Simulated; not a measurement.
# KAlGeH, r2SCAN: a self-consistent calculation at fixed positions

Program: an electronic-structure code (development build), plane waves with its own PAW datasets. The cell is a known structure type with other elements put in, at an estimated volume. It was generated, and needn't be a real material.

## Input

Lengths are in Å, energies in eV and positions fractional. Keys for the starting density, mixing and convergence are left out.

```yaml
crystal:
  lattice:
    - [2.173495, 3.764602, 0.0]
    - [-2.173495, 3.764602, 0.0]
    - [0.0, 0.0, 5.218641]
  atoms:
    - { symbol: K, position: [0.0, 0.0, 0.0] }
    - { symbol: Al, position: [0.66667, 0.66666, 0.5395] }
    - { symbol: Ge, position: [0.33333, 0.33334, 0.4551] }
    - { symbol: H, position: [0.66667, 0.66666, 0.8703] }
kpoints:
  mp_grid: { grid: [5, 5, 4], shift: [0.0, 0.0, 0.5] }
magnetization:
  spin_polarized: false
scf:
  occupations: { method: fermi_dirac }
  lower_state_search: "off"
hamiltonian:
  pseudopotentials: { kind: paw }
  xc: r2scan
basis:
  ecutwfc: 500
```

## Result

- Free energy: -6402.0438 eV per cell, -1600.5109 eV per atom (its zero depends on the PAW datasets)
- Energy extrapolated to zero smearing: -6401.9937 eV per cell
- Valence electrons: 27
- k-points at the start of the run: 14
- Spin: not polarised

Electrons near each atom are the smooth valence density's integral over a sphere (radii in Å: K 1.40, Al 1.40, Ge 1.40, H 0.66). The spheres may overlap, only waves up to 11 Å⁻¹ are summed, and the values aren't ionic charges.

| Atom | Electrons |
|---|---|
| K 1 | 7.86 |
| Al 2 | 2.15 |
| Ge 3 | 12.93 |
| H 4 | 0.67 |

Long-wave Fourier components of the smooth valence density, as its integral over the cell times exp(-iG·r), in electrons:

| h k l | d, Å | Re | Im |
|---|---|---|---|
| 0 0 1 | 5.219 | -5.67 | -2.30 |
| 0 1 0 | 3.765 | -0.39 | -7.83 |
| 1 1 0 | 3.765 | -0.39 | 7.83 |
| 1 0 0 | 3.765 | -0.39 | -7.83 |
| 0 1 1 | 3.053 | 6.85 | 9.17 |
| 0 1 -1 | 3.053 | 12.8 | 7.18 |
| 1 0 1 | 3.053 | 6.85 | 9.17 |
| 1 0 -1 | 3.053 | 12.8 | 7.18 |
| 1 1 1 | 3.053 | 12.8 | -7.18 |
| 1 1 -1 | 3.053 | 6.85 | -9.17 |
| 0 0 2 | 2.609 | 12.1 | 5.43 |
| 1 -1 0 | 2.174 | 11.5 | 0.00 |
| 1 2 0 | 2.174 | 11.5 | 0.00 |
| 2 1 0 | 2.174 | 11.5 | 0.00 |

This state isn't known to be the ground state.
